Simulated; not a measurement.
# SnSe4Cu2Ti, PBE: a self-consistent calculation at fixed positions

Program: an electronic-structure code (development build), plane waves with its own PAW datasets. The cell is a known structure type with other elements put in, at an estimated volume. It was generated, and needn't be a real material.

## Input

Lengths are in Å, energies in eV and positions fractional. Keys for the starting density, mixing and convergence are left out.

```yaml
crystal:
  lattice:
    - [0.0, 5.647606, 0.0]
    - [5.647606, 0.0, 0.0]
    - [2.823803, 2.823803, -5.628443]
  atoms:
    - { symbol: Sn, position: [0.5, 0.5, 0.0] }
    - { symbol: Se, position: [0.6301, 0.6301, 0.2572] }
    - { symbol: Se, position: [0.3699, 0.8873, 0.7428] }
    - { symbol: Se, position: [0.1127, 0.1127, 0.2572] }
    - { symbol: Se, position: [0.8873, 0.3699, 0.7428] }
    - { symbol: Cu, position: [0.75, 0.25, 0.5] }
    - { symbol: Cu, position: [0.25, 0.75, 0.5] }
    - { symbol: Ti, position: [0.0, 0.0, 0.0] }
kpoints:
  mp_grid: { grid: [4, 4, 3], shift: [0.0, 0.0, 0.5] }
magnetization:
  spin_polarized: true
  magnetic_field: -52.41
scf:
  occupations: { method: fermi_dirac }
hamiltonian:
  pseudopotentials: { kind: paw }
  xc: pbe
basis:
  ecutwfc: 420
```

## Result

- Free energy: -43653.2328 eV per cell, -5456.6541 eV per atom (its zero depends on the PAW datasets)
- Energy extrapolated to zero smearing: -43653.1707 eV per cell
- Valence electrons: 128
- k-points at the start of the run: 17
- Spin: collinear
- Total spin moment of the cell: about -0.7 μB

Electrons near each atom are the smooth valence density's integral over a sphere (radii in Å: Sn 1.40, Se 1.40, Cu 1.40, Ti 1.40). The spheres may overlap, only waves up to 11 Å⁻¹ are summed, and the values aren't ionic charges. The spin moments are the program's own, from other spheres that don't overlap.

| Atom | Electrons | Spin moment, μB |
|---|---|---|
| Sn 1 | 12.42 | -0.01 |
| Se 2 | 15.23 | 0.01 |
| Se 3 | 15.23 | 0.01 |
| Se 4 | 15.23 | 0.01 |
| Se 5 | 15.23 | 0.01 |
| Cu 6 | 18.56 | 0.00 |
| Cu 7 | 18.56 | 0.00 |
| Ti 8 | 11.10 | -0.49 |

Long-wave Fourier components of the smooth valence density, as its integral over the cell times exp(-iG·r), in electrons:

| h k l | d, Å | Re | Im |
|---|---|---|---|
| 0 0 1 | 5.628 | -15.8 | 0.00 |
| 0 1 0 | 5.048 | 0.73 | 0.00 |
| 0 1 1 | 5.048 | 0.73 | 0.00 |
| 1 0 0 | 5.048 | 0.73 | 0.00 |
| 1 0 1 | 5.048 | 0.73 | 0.00 |
| 1 1 1 | 3.994 | -13.5 | 0.00 |
| 1 -1 0 | 3.994 | -13.5 | 0.00 |
| 1 1 0 | 3.257 | 46.6 | -45.7 |
| 1 1 2 | 3.257 | 46.5 | 45.7 |
| 1 -1 1 | 3.257 | 46.5 | -45.7 |
| 1 -1 -1 | 3.257 | 46.5 | 45.7 |
| 0 1 2 | 3.125 | -2.72 | 0.00 |
| 0 1 -1 | 3.125 | -2.72 | 0.00 |
| 1 0 2 | 3.125 | -2.72 | 0.00 |

This state isn't known to be the ground state.
